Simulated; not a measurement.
# SnCs2I6, r2SCAN: a self-consistent calculation at fixed positions

Program: an electronic-structure code (development build), plane waves with its own PAW datasets. The cell is a slab in vacuum. It was generated, and needn't be a real material.

## Input

Lengths are in Å, energies in eV and positions fractional. Keys for the starting density, mixing and convergence are left out.

```yaml
crystal:
  lattice:
    - [8.031526, 0.0, 0.0]
    - [-0.516797, 8.251449, 0.0]
    - [0.0, 0.0, 20.34481564]
  atoms:
    - { symbol: Sn, position: [0.643447, 0.32955, 0.56502692] }
    - { symbol: Cs, position: [0.123637, 0.349753, 0.44346224] }
    - { symbol: Cs, position: [0.620144, 0.852815, 0.43312093] }
    - { symbol: I, position: [0.390744, 0.574836, 0.55591564] }
    - { symbol: I, position: [0.140703, 0.890854, 0.43666991] }
    - { symbol: I, position: [0.807269, 0.06921, 0.57524297] }
    - { symbol: I, position: [0.562407, 0.349253, 0.41779686] }
    - { symbol: I, position: [0.816229, 0.565769, 0.58220315] }
    - { symbol: I, position: [0.327175, 0.146322, 0.57877274] }
kpoints:
  mp_grid: { grid: [3, 2, 1], shift: [0.0, 0.0, 0.0] }
magnetization:
  spin_polarized: false
scf:
  occupations: { method: cold, width: 0.1647 }
  lower_state_search: "off"
hamiltonian:
  pseudopotentials: { kind: paw }
  xc: r2scan
efield:
  axis: 3
  dipole_correction: true
basis:
  ecutwfc: 500
```

## Result

- Free energy: -62584.5992 eV per cell, -6953.8444 eV per atom (its zero depends on the PAW datasets)
- Energy extrapolated to zero smearing: -62584.5992 eV per cell
- Valence electrons: 134
- k-points at the start of the run: 4
- Spin: not polarised

Electrons near each atom are the smooth valence density's integral over a sphere (radii in Å: Sn 1.40, Cs 1.40, I 1.40). The spheres may overlap, only waves up to 11 Å⁻¹ are summed, and the values aren't ionic charges.

| Atom | Electrons |
|---|---|
| Sn 1 | 12.35 |
| Cs 2 | 6.69 |
| Cs 3 | 6.67 |
| I 4 | 15.16 |
| I 5 | 15.10 |
| I 6 | 15.14 |
| I 7 | 15.10 |
| I 8 | 15.27 |
| I 9 | 15.07 |

Long-wave Fourier components of the smooth valence density, as its integral over the cell times exp(-iG·r), in electrons:

| h k l | d, Å | Re | Im |
|---|---|---|---|
| 0 0 1 | 20.345 | -119 | 13.8 |
| 0 0 2 | 10.172 | 78.9 | -23.8 |
| 0 1 0 | 8.251 | -7.45 | -19.6 |
| 1 0 0 | 8.016 | -20.1 | 8.29 |
| 0 1 1 | 7.646 | 12.4 | 12.9 |
| 0 1 -1 | 7.646 | 1.15 | 20.6 |
| 1 0 1 | 7.458 | 8.89 | -7.89 |
| 1 0 -1 | 7.458 | 26.7 | -4.76 |
| 0 0 3 | 6.782 | -27.1 | 27.5 |
| 0 1 2 | 6.408 | -14.8 | -1.88 |
| 0 1 -2 | 6.408 | 5.11 | -16.6 |
| 1 0 2 | 6.296 | 3.85 | 5.10 |
| 1 0 -2 | 6.296 | -27.2 | -2.58 |
| 1 -1 0 | 5.938 | 11.4 | -26.9 |

This state isn't known to be the ground state.
